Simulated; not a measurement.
# RuNb, r2SCAN: a self-consistent calculation at fixed positions

Program: an electronic-structure code (development build), plane waves with its own PAW datasets. The cell is a known structure type with other elements put in, then strained and with its atoms displaced. It was generated, and needn't be a real material.

## Input

Lengths are in Å, energies in eV and positions fractional. Keys for the starting density, mixing and convergence are left out.

```yaml
crystal:
  lattice:
    - [3.178583, -0.000842, 0.001805]
    - [-0.000842, 3.174978, 0.001353]
    - [0.001805, 0.001353, 3.170849]
  atoms:
    - { symbol: Ru, position: [0.998753, 0.004097, 0.01484] }
    - { symbol: Nb, position: [0.50994, 0.555344, 0.596057] }
kpoints:
  mp_grid: { grid: [6, 6, 6], shift: [0.5, 0.5, 0.5] }
magnetization:
  spin_polarized: false
scf:
  occupations: { method: fermi_dirac }
  lower_state_search: "off"
hamiltonian:
  pseudopotentials: { kind: paw }
  xc: r2scan
basis:
  ecutwfc: 500
```

## Result

- Free energy: -10454.6252 eV per cell, -5227.3126 eV per atom (its zero depends on the PAW datasets)
- Energy extrapolated to zero smearing: -10454.5848 eV per cell
- Valence electrons: 29
- k-points at the start of the run: 108
- Spin: not polarised

Electrons near each atom are the smooth valence density's integral over a sphere (radii in Å: Ru 1.40, Nb 1.40). The spheres may overlap, only waves up to 11 Å⁻¹ are summed, and the values aren't ionic charges.

| Atom | Electrons |
|---|---|
| Ru 1 | 15.40 |
| Nb 2 | 11.52 |

Long-wave Fourier components of the smooth valence density, as its integral over the cell times exp(-iG·r), in electrons:

| h k l | d, Å | Re | Im |
|---|---|---|---|
| 1 0 0 | 3.179 | 3.00 | 0.54 |
| 0 1 0 | 3.175 | 3.41 | 2.23 |
| 0 0 1 | 3.171 | 4.22 | 3.19 |
| 1 -1 0 | 2.247 | 11.2 | 1.50 |
| 1 0 1 | 2.246 | 10.4 | -3.37 |
| 1 1 0 | 2.246 | 11.0 | -1.92 |
| 0 1 1 | 2.244 | 9.41 | -4.46 |
| 1 0 -1 | 2.244 | 10.7 | 3.01 |
| 0 1 -1 | 2.243 | 11.2 | 1.61 |
| 1 1 1 | 1.834 | 3.19 | 2.08 |
| 1 -1 1 | 1.833 | 1.92 | 0.67 |
| 1 -1 -1 | 1.833 | 2.87 | -1.77 |
| 1 1 -1 | 1.831 | 1.81 | -0.22 |
| 2 0 0 | 1.589 | 5.67 | -0.21 |

This state isn't known to be the ground state.
